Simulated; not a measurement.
# Ni7, r2SCAN: a self-consistent calculation at fixed positions

Program: an electronic-structure code (development build), plane waves with its own PAW datasets. The system is an isolated atom, molecule or cluster in a periodic box.

## Input

Lengths are in Å, energies in eV and positions fractional. Keys for the starting density, mixing and convergence are left out.

```yaml
crystal:
  lattice:
    - [12.107682, 0.0, 0.0]
    - [0.0, 12.107682, 0.0]
    - [0.0, 0.0, 12.107682]
  atoms:
    - { symbol: Ni, position: [0.500020042, 0.615702803, 0.33890791] }
    - { symbol: Ni, position: [0.600231717, 0.442131241, 0.33890791] }
    - { symbol: Ni, position: [0.399808368, 0.442131241, 0.33890791] }
    - { symbol: Ni, position: [0.5, 0.5, 0.5] }
    - { symbol: Ni, position: [0.500020042, 0.615702803, 0.66109209] }
    - { symbol: Ni, position: [0.600231717, 0.442131241, 0.66109209] }
    - { symbol: Ni, position: [0.399808368, 0.442131241, 0.66109209] }
kpoints:
  mp_grid: { grid: [1, 1, 1], shift: [0.0, 0.0, 0.0] }
magnetization:
  spin_polarized: false
scf:
  occupations: { method: fermi_dirac }
  lower_state_search: "off"
hamiltonian:
  pseudopotentials: { kind: paw }
  xc: r2scan
basis:
  ecutwfc: 500
```

## Result

- Free energy: -40897.1309 eV per cell, -5842.4473 eV per atom (its zero depends on the PAW datasets)
- Energy extrapolated to zero smearing: -40896.7307 eV per cell
- Valence electrons: 126
- k-points at the start of the run: 1
- Spin: not polarised

Electrons near each atom are the smooth valence density's integral over a sphere (radii in Å: Ni 1.38). The spheres may overlap, only waves up to 11 Å⁻¹ are summed, and the values aren't ionic charges.

| Atom | Electrons |
|---|---|
| Ni 1 | 17.19 |
| Ni 2 | 17.19 |
| Ni 3 | 17.19 |
| Ni 4 | 17.53 |
| Ni 5 | 17.19 |
| Ni 6 | 17.19 |
| Ni 7 | 17.19 |

Long-wave Fourier components of the smooth valence density, as its integral over the cell times exp(-iG·r), in electrons:

| h k l | d, Å | Re | Im |
|---|---|---|---|
| 0 0 1 | 12.108 | -73.8 | 0.00 |
| 0 1 0 | 12.108 | -110 | -1.58 |
| 1 0 0 | 12.108 | -110 | 0.01 |
| 0 1 1 | 8.561 | 65.4 | 0.83 |
| 0 1 -1 | 8.561 | 65.4 | 0.83 |
| 1 0 1 | 8.561 | 65.4 | -0.01 |
| 1 0 -1 | 8.561 | 65.4 | -0.01 |
| 1 1 0 | 8.561 | 95.7 | -2.97 |
| 1 -1 0 | 8.561 | 95.7 | 2.96 |
| 1 1 1 | 6.990 | -57.8 | 1.57 |
| 1 1 -1 | 6.990 | -57.8 | 1.57 |
| 1 -1 1 | 6.990 | -57.8 | -1.55 |
| 1 -1 -1 | 6.990 | -57.8 | -1.55 |
| 0 0 2 | 6.054 | -26.6 | 0.00 |

This state isn't known to be the ground state.
